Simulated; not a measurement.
# Bi2Fe4Se6, r2SCAN: a self-consistent calculation at fixed positions

Program: an electronic-structure code (development build), plane waves with its own PAW datasets. The cell is a known structure type with other elements put in, at an estimated volume. It was generated, and needn't be a real material.

## Input

Lengths are in Å, energies in eV and positions fractional. Keys for the starting density, mixing and convergence are left out.

```yaml
crystal:
  lattice:
    - [4.692324, 5.555572, 0.0]
    - [4.692324, -5.555572, 0.0]
    - [0.0, 0.0, -5.591734]
  atoms:
    - { symbol: Bi, position: [0.6609, 0.3391, 0.75] }
    - { symbol: Bi, position: [0.3391, 0.6609, 0.25] }
    - { symbol: Fe, position: [0.8518, 0.8518, 0.0] }
    - { symbol: Fe, position: [0.1482, 0.1482, 0.5] }
    - { symbol: Fe, position: [0.1482, 0.1482, 0.0] }
    - { symbol: Fe, position: [0.8518, 0.8518, 0.5] }
    - { symbol: Se, position: [0.1212, 0.8788, 0.75] }
    - { symbol: Se, position: [0.8788, 0.1212, 0.25] }
    - { symbol: Se, position: [0.6018, 0.8364, 0.75] }
    - { symbol: Se, position: [0.3982, 0.1636, 0.25] }
    - { symbol: Se, position: [0.8364, 0.6018, 0.25] }
    - { symbol: Se, position: [0.1636, 0.3982, 0.75] }
kpoints:
  mp_grid: { grid: [3, 3, 3], shift: [0.5, 0.5, 0.0] }
magnetization:
  spin_polarized: false
scf:
  occupations: { method: gaussian, width: 0.0227 }
  lower_state_search: "off"
hamiltonian:
  pseudopotentials: { kind: paw }
  xc: r2scan
total_charge: -1
basis:
  ecutwfc: 500
```

## Result

- Free energy: -75621.7743 eV per cell, -6301.8145 eV per atom (its zero depends on the PAW datasets)
- Energy extrapolated to zero smearing: -75621.7732 eV per cell
- Valence electrons: 191
- k-points at the start of the run: 8
- Spin: not polarised

Electrons near each atom are the smooth valence density's integral over a sphere (radii in Å: Bi 1.40, Fe 1.40, Se 1.40). The spheres may overlap, only waves up to 11 Å⁻¹ are summed, and the values aren't ionic charges.

| Atom | Electrons |
|---|---|
| Bi 1 | 12.61 |
| Bi 2 | 12.61 |
| Fe 3 | 15.96 |
| Fe 4 | 15.96 |
| Fe 5 | 15.96 |
| Fe 6 | 15.96 |
| Se 7 | 15.24 |
| Se 8 | 15.24 |
| Se 9 | 15.10 |
| Se 10 | 15.10 |
| Se 11 | 15.10 |
| Se 12 | 15.10 |

Long-wave Fourier components of the smooth valence density, as its integral over the cell times exp(-iG·r), in electrons:

| h k l | d, Å | Re | Im |
|---|---|---|---|
| 0 1 0 | 7.170 | 34.7 | 0.00 |
| 1 0 0 | 7.170 | 34.7 | 0.00 |
| 1 -1 0 | 5.556 | 53.6 | 0.00 |
| 1 1 0 | 4.692 | -16.6 | 0.00 |
| 0 1 1 | 4.409 | -6.79 | 0.00 |
| 0 1 -1 | 4.409 | 6.79 | 0.00 |
| 1 0 1 | 4.409 | 6.79 | 0.00 |
| 1 0 -1 | 4.409 | -6.79 | 0.00 |
| 1 -1 1 | 3.941 | -7.12 | 0.00 |
| 1 -1 -1 | 3.941 | 7.12 | 0.00 |
| 0 2 0 | 3.585 | -25.6 | 0.00 |
| 2 0 0 | 3.585 | -25.6 | 0.00 |
| 1 -2 0 | 3.445 | 37.1 | 0.00 |
| 2 -1 0 | 3.445 | 37.1 | 0.00 |

This state isn't known to be the ground state.
